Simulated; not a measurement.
# S4MoNb2, a composed functional: a self-consistent calculation at fixed positions

Program: an electronic-structure code (development build), plane waves with its own PAW datasets. The cell is a known structure type with other elements put in, at an estimated volume. It was generated, and needn't be a real material.

## Input

Lengths are in Å, energies in eV and positions fractional. Keys for the starting density, mixing and convergence are left out.

```yaml
crystal:
  lattice:
    - [0.0, 3.331868, 0.0]
    - [3.803967, -1.665934, 5.259336]
    - [2.910498, 0.0, -5.259336]
  atoms:
    - { symbol: S, position: [0.6353, 0.2706, 0.9746] }
    - { symbol: S, position: [0.3647, 0.7294, 0.0254] }
    - { symbol: Mo, position: [0.0, 0.0, 0.0] }
    - { symbol: S, position: [0.899, 0.798, 0.554] }
    - { symbol: S, position: [0.101, 0.202, 0.446] }
    - { symbol: Nb, position: [0.2575, 0.515, 0.32] }
    - { symbol: Nb, position: [0.7425, 0.485, 0.68] }
kpoints:
  mp_grid: { grid: [6, 3, 4], shift: [0.0, 0.5, 0.5] }
magnetization:
  spin_polarized: false
scf:
  occupations: { method: fermi_dirac }
  lower_state_search: "off"
hamiltonian:
  pseudopotentials: { kind: paw }
  xc: { exchange: r2scan, correlation: pbesol }
basis:
  ecutwfc: 500
```

## Result

- Free energy: -17758.3432 eV per cell, -2536.9062 eV per atom (its zero depends on the PAW datasets)
- Energy extrapolated to zero smearing: -17758.2921 eV per cell
- Valence electrons: 64
- k-points at the start of the run: 36
- Spin: not polarised

Electrons near each atom are the smooth valence density's integral over a sphere (radii in Å: S 1.32, Mo 1.40, Nb 1.40). The spheres may overlap, only waves up to 11 Å⁻¹ are summed, and the values aren't ionic charges.

| Atom | Electrons |
|---|---|
| S 1 | 5.62 |
| S 2 | 5.62 |
| Mo 3 | 12.76 |
| S 4 | 5.69 |
| S 5 | 5.69 |
| Nb 6 | 11.56 |
| Nb 7 | 11.56 |

Long-wave Fourier components of the smooth valence density, as its integral over the cell times exp(-iG·r), in electrons:

| h k l | d, Å | Re | Im |
|---|---|---|---|
| 0 1 0 | 5.875 | -7.92 | 0.00 |
| 0 0 1 | 5.441 | 2.83 | 0.00 |
| 0 1 -1 | 5.259 | 16.0 | 0.00 |
| 0 1 1 | 3.345 | 12.8 | 0.00 |
| 0 2 -1 | 3.220 | 4.78 | 0.00 |
| 1 0 0 | 3.205 | 8.33 | 0.00 |
| 1 -1 0 | 3.205 | 8.33 | 0.00 |
| 0 1 -2 | 3.003 | 12.9 | 0.00 |
| 0 2 0 | 2.937 | 11.4 | 0.00 |
| 1 0 -1 | 2.913 | 14.1 | 0.00 |
| 1 -1 1 | 2.913 | 14.1 | 0.00 |
| 0 0 2 | 2.720 | 6.83 | 0.00 |
| 1 0 1 | 2.631 | -10.5 | 0.00 |
| 1 -1 -1 | 2.631 | -10.5 | 0.00 |

This state isn't known to be the ground state.
